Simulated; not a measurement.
# I, r2SCAN: a self-consistent calculation at fixed positions

Program: an electronic-structure code (development build), plane waves with its own PAW datasets. The system is an isolated atom, molecule or cluster in a periodic box.

## Input

Lengths are in Å, energies in eV and positions fractional. Keys for the starting density, mixing and convergence are left out.

```yaml
crystal:
  lattice:
    - [11.300585, 0.0, 0.0]
    - [0.0, 10.749237, 0.0]
    - [0.0, 0.0, 11.255163]
  atoms:
    - { symbol: I, position: [0.5, 0.5, 0.5], spin: 1.0 }
kpoints:
  mp_grid: { grid: [1, 1, 1], shift: [0.0, 0.0, 0.0] }
magnetization:
  spin_polarized: true
scf:
  occupations: { method: fermi_dirac, width: 0.0211 }
hamiltonian:
  pseudopotentials: { kind: paw }
  xc: r2scan
basis:
  ecutwfc: 500
```

## Result

- Free energy: -7526.7671 eV per cell, -7526.7671 eV per atom (its zero depends on the PAW datasets)
- Energy extrapolated to zero smearing: -7526.7671 eV per cell
- Valence electrons: 17
- k-points at the start of the run: 1 (the crystal's symmetry wasn't imposed)
- Spin: collinear
- Total spin moment of the cell: about 1.0 μB

Electrons near each atom are the smooth valence density's integral over a sphere (radii in Å: I 1.40). The spheres may overlap, only waves up to 11 Å⁻¹ are summed, and the values aren't ionic charges. The spin moments are the program's own, from other spheres that don't overlap.

| Atom | Electrons | Spin moment, μB |
|---|---|---|
| I 1 | 14.89 | 1.00 |

Long-wave Fourier components of the smooth valence density, as its integral over the cell times exp(-iG·r), in electrons:

| h k l | d, Å | Re | Im |
|---|---|---|---|
| 1 0 0 | 11.301 | -16.3 | 0.00 |
| 0 0 1 | 11.255 | -16.3 | 0.00 |
| 0 1 0 | 10.749 | -16.2 | 0.00 |
| 1 0 1 | 7.975 | 15.5 | 0.00 |
| 1 0 -1 | 7.975 | 15.6 | 0.00 |
| 1 1 0 | 7.788 | 15.4 | 0.00 |
| 1 -1 0 | 7.788 | 15.5 | 0.00 |
| 0 1 1 | 7.774 | 15.5 | 0.00 |
| 0 1 -1 | 7.774 | 15.4 | 0.00 |
| 1 1 1 | 6.405 | -14.8 | 0.00 |
| 1 1 -1 | 6.405 | -14.8 | 0.00 |
| 1 -1 1 | 6.405 | -14.8 | 0.00 |
| 1 -1 -1 | 6.405 | -15.0 | 0.00 |
| 2 0 0 | 5.650 | 14.3 | 0.00 |

This state isn't known to be the ground state.
